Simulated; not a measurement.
# Cr2O6Pb2, PBE +U: a self-consistent calculation at fixed positions

Program: an electronic-structure code (development build), plane waves with its own PAW datasets. The cell is a known structure type with other elements put in, at an estimated volume. It was generated, and needn't be a real material.

## Input

Lengths are in Å, energies in eV and positions fractional. Keys for the starting density, mixing and convergence are left out.

```yaml
crystal:
  lattice:
    - [0.0, 3.79791967, 3.79791967]
    - [3.79791967, 0.0, 3.79791967]
    - [3.79791967, 3.79791967, 0.0]
  atoms:
    - { symbol: Cr, position: [0.0, 0.0, 0.0], spin: 2.0 }
    - { symbol: Cr, position: [0.5, 0.5, 0.5], spin: 2.0 }
    - { symbol: O, position: [0.75, 0.25, 0.25] }
    - { symbol: O, position: [0.25, 0.75, 0.75] }
    - { symbol: O, position: [0.25, 0.75, 0.25] }
    - { symbol: O, position: [0.75, 0.25, 0.75] }
    - { symbol: O, position: [0.25, 0.25, 0.75] }
    - { symbol: O, position: [0.75, 0.75, 0.25] }
    - { symbol: Pb, position: [0.25, 0.25, 0.25] }
    - { symbol: Pb, position: [0.75, 0.75, 0.75] }
kpoints:
  mp_grid: { grid: [4, 4, 4], shift: [0.0, 0.0, 0.0] }
magnetization:
  spin_polarized: true
scf:
  occupations: { method: fermi_dirac, width: 0.028 }
hamiltonian:
  pseudopotentials: { kind: paw }
  xc: pbe
  hubbard:
    projectors: all-electron-ortho-atomic
    sites: [{ species: Cr, l: d, u_eff: 1.58 }]
basis:
  ecutwfc: 420
```

## Result

- Free energy: -33970.0456 eV per cell, -3397.0046 eV per atom (its zero depends on the PAW datasets)
- Energy extrapolated to zero smearing: -33970.0398 eV per cell
- Valence electrons: 92
- k-points at the start of the run: 8
- Spin: collinear
- Total spin moment of the cell: about 4.0 μB

Electrons near each atom are the smooth valence density's integral over a sphere (radii in Å: Cr 1.40, O 0.95, Pb 1.40). The spheres may overlap, only waves up to 11 Å⁻¹ are summed, and the values aren't ionic charges. The spin moments are the program's own, from other spheres that don't overlap.

| Atom | Electrons | Spin moment, μB |
|---|---|---|
| Cr 1 | 14.82 | 1.82 |
| Cr 2 | 14.82 | 1.82 |
| O 3 | 5.72 | -0.07 |
| O 4 | 5.72 | -0.07 |
| O 5 | 5.72 | -0.07 |
| O 6 | 5.72 | -0.07 |
| O 7 | 5.72 | -0.07 |
| O 8 | 5.72 | -0.07 |
| Pb 9 | 11.84 | -0.03 |
| Pb 10 | 11.84 | -0.03 |

Long-wave Fourier components of the smooth valence density, as its integral over the cell times exp(-iG·r), in electrons:

| h k l | d, Å | Re | Im |
|---|---|---|---|
| 0 1 1 | 3.798 | 12.8 | 0.00 |
| 1 0 1 | 3.798 | 12.8 | 0.00 |
| 1 1 0 | 3.798 | 12.8 | 0.00 |
| 0 1 -1 | 2.686 | 22.0 | 0.00 |
| 1 0 -1 | 2.686 | 22.0 | 0.00 |
| 1 1 2 | 2.686 | 22.0 | 0.00 |
| 1 2 1 | 2.686 | 22.0 | 0.00 |
| 1 -1 0 | 2.686 | 22.0 | 0.00 |
| 2 1 1 | 2.686 | 22.0 | 0.00 |
| 0 0 2 | 2.193 | -16.0 | 0.00 |
| 0 2 0 | 2.193 | -16.0 | 0.00 |
| 2 0 0 | 2.193 | -16.0 | 0.00 |
| 2 2 2 | 2.193 | -16.0 | 0.00 |
| 0 2 2 | 1.899 | 37.0 | 0.00 |

This state isn't known to be the ground state.
